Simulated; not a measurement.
# Hg3Y, LDA: a self-consistent calculation at fixed positions

Program: an electronic-structure code (development build), plane waves with its own PAW datasets. The cell is a known structure type with other elements put in, then strained and with its atoms displaced. It was generated, and needn't be a real material.

## Input

Lengths are in Å, energies in eV and positions fractional. Keys for the starting density, mixing and convergence are left out.

```yaml
crystal:
  lattice:
    - [4.621938, -0.118211, 0.012192]
    - [-0.118211, 4.61431, -0.070948]
    - [0.012192, -0.070948, 4.587875]
  atoms:
    - { symbol: Hg, position: [0.006936, 0.501619, 0.495839] }
    - { symbol: Hg, position: [0.502881, 0.995674, 0.511438] }
    - { symbol: Hg, position: [0.498452, 0.494743, 0.009935] }
    - { symbol: "Y", position: [0.987674, 0.001921, 0.992976] }
kpoints:
  mp_grid: { grid: [4, 4, 4], shift: [0.5, 0.5, 0.0] }
magnetization:
  spin_polarized: false
scf:
  occupations: { method: fermi_dirac }
  lower_state_search: "off"
hamiltonian:
  pseudopotentials: { kind: paw }
  xc: lda
basis:
  ecutwfc: 420
```

## Result

- Free energy: -44314.5862 eV per cell, -11078.6466 eV per atom (its zero depends on the PAW datasets)
- Energy extrapolated to zero smearing: -44314.5375 eV per cell
- Valence electrons: 71
- k-points at the start of the run: 32
- Spin: not polarised

Electrons near each atom are the smooth valence density's integral over a sphere (radii in Å: Hg 1.40, Y 1.40). The spheres may overlap, only waves up to 11 Å⁻¹ are summed, and the values aren't ionic charges.

| Atom | Electrons |
|---|---|
| Hg 1 | 18.59 |
| Hg 2 | 18.59 |
| Hg 3 | 18.59 |
| Y 4 | 8.77 |

Long-wave Fourier components of the smooth valence density, as its integral over the cell times exp(-iG·r), in electrons:

| h k l | d, Å | Re | Im |
|---|---|---|---|
| 1 0 0 | 4.617 | -8.63 | 0.03 |
| 0 1 0 | 4.608 | -8.59 | -0.03 |
| 0 0 1 | 4.586 | -8.57 | 0.08 |
| 1 -1 0 | 3.348 | -7.79 | 1.28 |
| 0 1 -1 | 3.302 | -7.62 | -3.43 |
| 1 0 1 | 3.261 | -7.76 | 0.42 |
| 1 0 -1 | 3.247 | -7.63 | 0.87 |
| 0 1 1 | 3.202 | -7.61 | 1.37 |
| 1 1 0 | 3.182 | -7.61 | 1.51 |
| 1 -1 1 | 2.737 | 38.9 | -1.80 |
| 1 -1 -1 | 2.672 | 38.1 | 0.27 |
| 1 1 -1 | 2.637 | 37.4 | 1.26 |
| 1 1 1 | 2.592 | 36.8 | -0.73 |
| 2 0 0 | 2.309 | 32.1 | -0.42 |

This state isn't known to be the ground state.
